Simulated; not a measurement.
# NaZnCe2F11, PBE: a self-consistent calculation at fixed positions

Program: an electronic-structure code (development build), plane waves with its own PAW datasets. The cell is a known structure type with other elements put in, at an estimated volume. It was generated, and needn't be a real material.

## Input

Lengths are in Å, energies in eV and positions fractional. Keys for the starting density, mixing and convergence are left out.

```yaml
crystal:
  lattice:
    - [4.697734, 3.484912, 0.0]
    - [4.697734, -3.484912, 0.0]
    - [3.546282, 0.0, -7.213346]
  atoms:
    - { symbol: Na, position: [0.0, 0.0, 0.0] }
    - { symbol: Zn, position: [0.0, 0.0, 0.5] }
    - { symbol: Ce, position: [0.50534, 0.50534, 0.76385] }
    - { symbol: Ce, position: [0.49466, 0.49466, 0.23615] }
    - { symbol: F, position: [0.5, 0.5, 0.5] }
    - { symbol: F, position: [0.3293, 0.6707, 0.0] }
    - { symbol: F, position: [0.6707, 0.3293, 0.0] }
    - { symbol: F, position: [0.2472, 0.2472, 0.3502] }
    - { symbol: F, position: [0.7528, 0.7528, 0.6498] }
    - { symbol: F, position: [0.267, 0.267, 0.8911] }
    - { symbol: F, position: [0.733, 0.733, 0.1089] }
    - { symbol: F, position: [0.222, 0.8098, 0.6862] }
    - { symbol: F, position: [0.1902, 0.778, 0.3138] }
    - { symbol: F, position: [0.778, 0.1902, 0.3138] }
    - { symbol: F, position: [0.8098, 0.222, 0.6862] }
kpoints:
  mp_grid: { grid: [4, 4, 3], shift: [0.0, 0.0, 0.0] }
magnetization:
  spin_polarized: false
scf:
  occupations: { method: fermi_dirac }
  lower_state_search: "off"
hamiltonian:
  pseudopotentials: { kind: paw }
  xc: pbe
basis:
  ecutwfc: 420
```

## Result

- Free energy: -26866.7208 eV per cell, -1791.1147 eV per atom (its zero depends on the PAW datasets)
- Energy extrapolated to zero smearing: -26866.7208 eV per cell
- Valence electrons: 122
- k-points at the start of the run: 17
- Spin: not polarised

Electrons near each atom are the smooth valence density's integral over a sphere (radii in Å: Na 1.40, Zn 1.40, Ce 1.40, F 0.96). The spheres may overlap, only waves up to 11 Å⁻¹ are summed, and the values aren't ionic charges.

| Atom | Electrons |
|---|---|
| Na 1 | 8.30 |
| Zn 2 | 11.11 |
| Ce 3 | 9.78 |
| Ce 4 | 9.78 |
| F 5 | 6.78 |
| F 6 | 6.76 |
| F 7 | 6.76 |
| F 8 | 6.73 |
| F 9 | 6.73 |
| F 10 | 6.73 |
| F 11 | 6.73 |
| F 12 | 6.72 |
| F 13 | 6.72 |
| F 14 | 6.72 |
| F 15 | 6.72 |

Long-wave Fourier components of the smooth valence density, as its integral over the cell times exp(-iG·r), in electrons:

| h k l | d, Å | Re | Im |
|---|---|---|---|
| 0 0 1 | 7.213 | -2.21 | 0.00 |
| 0 1 0 | 5.372 | -5.45 | 0.00 |
| 1 0 0 | 5.372 | -5.45 | 0.00 |
| 0 1 1 | 5.040 | -9.62 | 0.00 |
| 1 0 1 | 5.040 | -9.62 | 0.00 |
| 1 1 1 | 4.639 | -2.90 | 0.00 |
| 1 1 0 | 4.216 | 49.4 | 0.00 |
| 0 1 -1 | 3.824 | -4.57 | 0.00 |
| 1 0 -1 | 3.824 | -4.57 | 0.00 |
| 1 1 2 | 3.649 | 2.02 | 0.00 |
| 0 0 2 | 3.607 | 4.57 | 0.00 |
| 1 -1 0 | 3.485 | 30.1 | 0.00 |
| 0 1 2 | 3.481 | 32.9 | 0.00 |
| 1 0 2 | 3.481 | 32.9 | 0.00 |

This state isn't known to be the ground state.
